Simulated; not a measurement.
# BrCl3Zn2, r2SCAN: a self-consistent calculation at fixed positions

Program: an electronic-structure code (development build), plane waves with its own PAW datasets. The cell is a crystal's, with a point defect. It was generated, and needn't be a real material.

## Input

Lengths are in Å, energies in eV and positions fractional. Keys for the starting density, mixing and convergence are left out.

```yaml
crystal:
  lattice:
    - [0.001335, 5.372868, 0.095895]
    - [5.218778, 0.001335, 0.103174]
    - [2.511335, 2.595345, -5.148468]
  atoms:
    - { symbol: Br, position: [0.352373, 0.37095, 0.742274] }
    - { symbol: Cl, position: [0.606577, 0.085175, 0.289785] }
    - { symbol: Cl, position: [0.887565, 0.889372, 0.741256] }
    - { symbol: Cl, position: [0.078174, 0.616185, 0.298183] }
    - { symbol: Zn, position: [0.003266, 0.037135, 0.968056] }
    - { symbol: Zn, position: [0.67771, 0.264306, 0.523372] }
kpoints:
  mp_grid: { grid: [4, 4, 4], shift: [0.5, 0.5, 0.0] }
magnetization:
  spin_polarized: false
scf:
  occupations: { method: fermi_dirac, width: 0.1356 }
  lower_state_search: "off"
hamiltonian:
  pseudopotentials: { kind: paw }
  xc: r2scan
basis:
  ecutwfc: 500
```

## Result

- Free energy: -12700.6236 eV per cell, -2116.7706 eV per atom (its zero depends on the PAW datasets)
- Energy extrapolated to zero smearing: -12700.6236 eV per cell
- Valence electrons: 52
- k-points at the start of the run: 32
- Spin: not polarised

Electrons near each atom are the smooth valence density's integral over a sphere (radii in Å: Br 1.40, Cl 1.28, Zn 1.40). The spheres may overlap, only waves up to 11 Å⁻¹ are summed, and the values aren't ionic charges.

| Atom | Electrons |
|---|---|
| Br 1 | 6.62 |
| Cl 2 | 6.31 |
| Cl 3 | 6.31 |
| Cl 4 | 6.23 |
| Zn 5 | 11.60 |
| Zn 6 | 11.87 |

Long-wave Fourier components of the smooth valence density, as its integral over the cell times exp(-iG·r), in electrons:

| h k l | d, Å | Re | Im |
|---|---|---|---|
| 0 0 1 | 5.243 | -3.73 | 3.52 |
| 1 0 0 | 4.850 | 7.32 | 9.15 |
| 0 1 0 | 4.744 | 10.2 | -11.6 |
| 1 0 1 | 4.713 | 13.6 | -7.13 |
| 0 1 1 | 4.600 | 13.1 | 9.09 |
| 1 -1 0 | 3.743 | 0.78 | -2.84 |
| 1 1 1 | 3.741 | 0.89 | -2.10 |
| 1 1 0 | 3.123 | 13.8 | 14.6 |
| 1 -1 1 | 3.050 | 16.4 | 20.2 |
| 1 -1 -1 | 3.042 | 17.2 | -7.69 |
| 1 0 -1 | 2.978 | 11.9 | -9.35 |
| 1 1 2 | 2.973 | 15.8 | -11.2 |
| 0 1 -1 | 2.957 | 6.63 | 4.13 |
| 1 0 2 | 2.883 | 5.08 | 10.9 |

This state isn't known to be the ground state.
